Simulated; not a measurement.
# In2F2S4, a composed functional: a self-consistent calculation at fixed positions

Program: an electronic-structure code (development build), plane waves with its own PAW datasets. The cell is a known structure type with other elements put in, at an estimated volume, with no exact symmetry. It was generated, and needn't be a real material.

## Input

Lengths are in Å, energies in eV and positions fractional. Keys for the starting density, mixing and convergence are left out.

```yaml
crystal:
  lattice:
    - [-0.08246546, 5.67945834, -0.03659806]
    - [5.70030349, -0.08246546, -0.03702275]
    - [2.84439165, 2.83356208, -5.45400926]
  atoms:
    - { symbol: In, position: [0.482859, 0.50246, 0.043215] }
    - { symbol: In, position: [0.243951, 0.78513, 0.513516] }
    - { symbol: F, position: [0.008192, 0.969783, 0.983848] }
    - { symbol: F, position: [0.772974, 0.277462, 0.507736] }
    - { symbol: S, position: [0.380504, 0.386281, 0.696506] }
    - { symbol: S, position: [0.628657, 0.067725, 0.299107] }
    - { symbol: S, position: [0.940716, 0.920921, 0.696387] }
    - { symbol: S, position: [0.173172, 0.639014, 0.233878] }
kpoints:
  mp_grid: { grid: [4, 4, 4], shift: [0.5, 0.5, 0.0] }
magnetization:
  spin_polarized: false
scf:
  occupations: { method: fermi_dirac }
  lower_state_search: "off"
hamiltonian:
  pseudopotentials: { kind: paw }
  xc:
    exchange: { pbe: { weight: 1.0, kappa: 0.692, mu: 0.2462 } }
    correlation: pbe
basis:
  ecutwfc: 420
```

## Result

- Free energy: -16468.1482 eV per cell, -2058.5185 eV per atom (its zero depends on the PAW datasets)
- Energy extrapolated to zero smearing: -16467.9998 eV per cell
- Valence electrons: 64
- k-points at the start of the run: 32
- Spin: not polarised

Electrons near each atom are the smooth valence density's integral over a sphere (radii in Å: In 1.40, F 0.96, S 1.32). The spheres may overlap, only waves up to 11 Å⁻¹ are summed, and the values aren't ionic charges.

| Atom | Electrons |
|---|---|
| In 1 | 11.57 |
| In 2 | 12.21 |
| F 3 | 6.52 |
| F 4 | 6.53 |
| S 5 | 5.01 |
| S 6 | 5.26 |
| S 7 | 5.38 |
| S 8 | 5.41 |

Long-wave Fourier components of the smooth valence density, as its integral over the cell times exp(-iG·r), in electrons:

| h k l | d, Å | Re | Im |
|---|---|---|---|
| 0 0 1 | 5.417 | -4.40 | -1.31 |
| 0 1 1 | 5.071 | -4.63 | 1.90 |
| 1 0 1 | 5.056 | -3.10 | 6.81 |
| 0 1 0 | 5.016 | -0.99 | 5.85 |
| 1 0 0 | 5.002 | -2.58 | -7.46 |
| 1 -1 0 | 4.082 | 0.23 | -0.93 |
| 1 1 1 | 3.965 | 0.68 | 3.94 |
| 1 -1 -1 | 3.260 | 22.5 | -6.89 |
| 1 -1 1 | 3.260 | 27.7 | 10.1 |
| 1 1 2 | 3.228 | 25.2 | -17.7 |
| 1 1 0 | 3.171 | 28.6 | 8.57 |
| 0 1 2 | 3.069 | 0.44 | 8.74 |
| 1 0 2 | 3.065 | -3.43 | 1.36 |
| 0 1 -1 | 3.032 | -4.63 | -2.60 |

This state isn't known to be the ground state.
